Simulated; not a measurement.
# La2Cu8P6, PBE: a self-consistent calculation at fixed positions

Program: an electronic-structure code (development build), plane waves with its own PAW datasets. The cell is strained, with displaced atoms. It was generated, and needn't be a real material.

## Input

Lengths are in Å, energies in eV and positions fractional. Keys for the starting density, mixing and convergence are left out.

```yaml
crystal:
  lattice:
    - [5.737805, -0.082492, 0.086091]
    - [-0.082492, 6.002419, 0.019141]
    - [0.109367, 0.024316, 7.621616]
  atoms:
    - { symbol: La, position: [0.246263, 0.246637, 0.028988] }
    - { symbol: La, position: [0.748101, 0.761757, 0.974243] }
    - { symbol: Cu, position: [0.497774, 0.013166, 0.694468] }
    - { symbol: Cu, position: [0.472188, 0.484281, 0.686602] }
    - { symbol: Cu, position: [0.034029, 0.47666, 0.66106] }
    - { symbol: Cu, position: [0.029366, 0.053125, 0.676507] }
    - { symbol: Cu, position: [0.998508, 0.996524, 0.346018] }
    - { symbol: Cu, position: [0.96049, 0.530607, 0.330658] }
    - { symbol: Cu, position: [0.527676, 0.498408, 0.321457] }
    - { symbol: Cu, position: [0.525675, 0.977882, 0.30949] }
    - { symbol: P, position: [0.759915, 0.238677, 0.835156] }
    - { symbol: P, position: [0.226606, 0.737381, 0.831829] }
    - { symbol: P, position: [0.250244, 0.762925, 0.166382] }
    - { symbol: P, position: [0.746156, 0.2591, 0.157547] }
    - { symbol: P, position: [0.266219, 0.258551, 0.477392] }
    - { symbol: P, position: [0.761225, 0.744867, 0.532708] }
kpoints:
  mp_grid: { grid: [3, 3, 3], shift: [0.0, 0.0, 0.0] }
magnetization:
  spin_polarized: false
scf:
  occupations: { method: fermi_dirac }
  lower_state_search: "off"
hamiltonian:
  pseudopotentials: { kind: paw }
  xc: pbe
basis:
  ecutwfc: 420
```

## Result

- Free energy: -70042.7605 eV per cell, -4377.6725 eV per atom (its zero depends on the PAW datasets)
- Energy extrapolated to zero smearing: -70042.7135 eV per cell
- Valence electrons: 204
- k-points at the start of the run: 14
- Spin: not polarised

Electrons near each atom are the smooth valence density's integral over a sphere (radii in Å: La 1.40, Cu 1.40, P 1.39). The spheres may overlap, only waves up to 11 Å⁻¹ are summed, and the values aren't ionic charges.

| Atom | Electrons |
|---|---|
| La 1 | 8.26 |
| La 2 | 8.25 |
| Cu 3 | 18.64 |
| Cu 4 | 18.69 |
| Cu 5 | 18.85 |
| Cu 6 | 18.79 |
| Cu 7 | 18.66 |
| Cu 8 | 18.70 |
| Cu 9 | 18.73 |
| Cu 10 | 18.63 |
| P 11 | 4.74 |
| P 12 | 4.65 |
| P 13 | 4.60 |
| P 14 | 4.72 |
| P 15 | 4.76 |
| P 16 | 4.67 |

Long-wave Fourier components of the smooth valence density, as its integral over the cell times exp(-iG·r), in electrons:

| h k l | d, Å | Re | Im |
|---|---|---|---|
| 0 0 1 | 7.619 | -46.1 | 1.56 |
| 0 1 0 | 6.000 | -0.09 | -5.52 |
| 1 0 0 | 5.734 | 0.20 | 0.13 |
| 0 1 1 | 4.730 | 14.7 | 2.80 |
| 0 1 -1 | 4.698 | -8.33 | 1.52 |
| 1 0 1 | 4.648 | 6.33 | 1.08 |
| 1 0 -1 | 4.518 | -21.5 | -0.24 |
| 1 -1 0 | 4.205 | 9.53 | 2.35 |
| 1 1 0 | 4.088 | -9.32 | -3.13 |
| 0 0 2 | 3.809 | -65.2 | 2.38 |
| 1 -1 1 | 3.708 | -14.1 | 0.43 |
| 1 -1 -1 | 3.656 | 8.62 | -1.01 |
| 1 1 1 | 3.642 | -3.10 | 1.32 |
| 1 1 -1 | 3.564 | 0.95 | 2.23 |

This state isn't known to be the ground state.
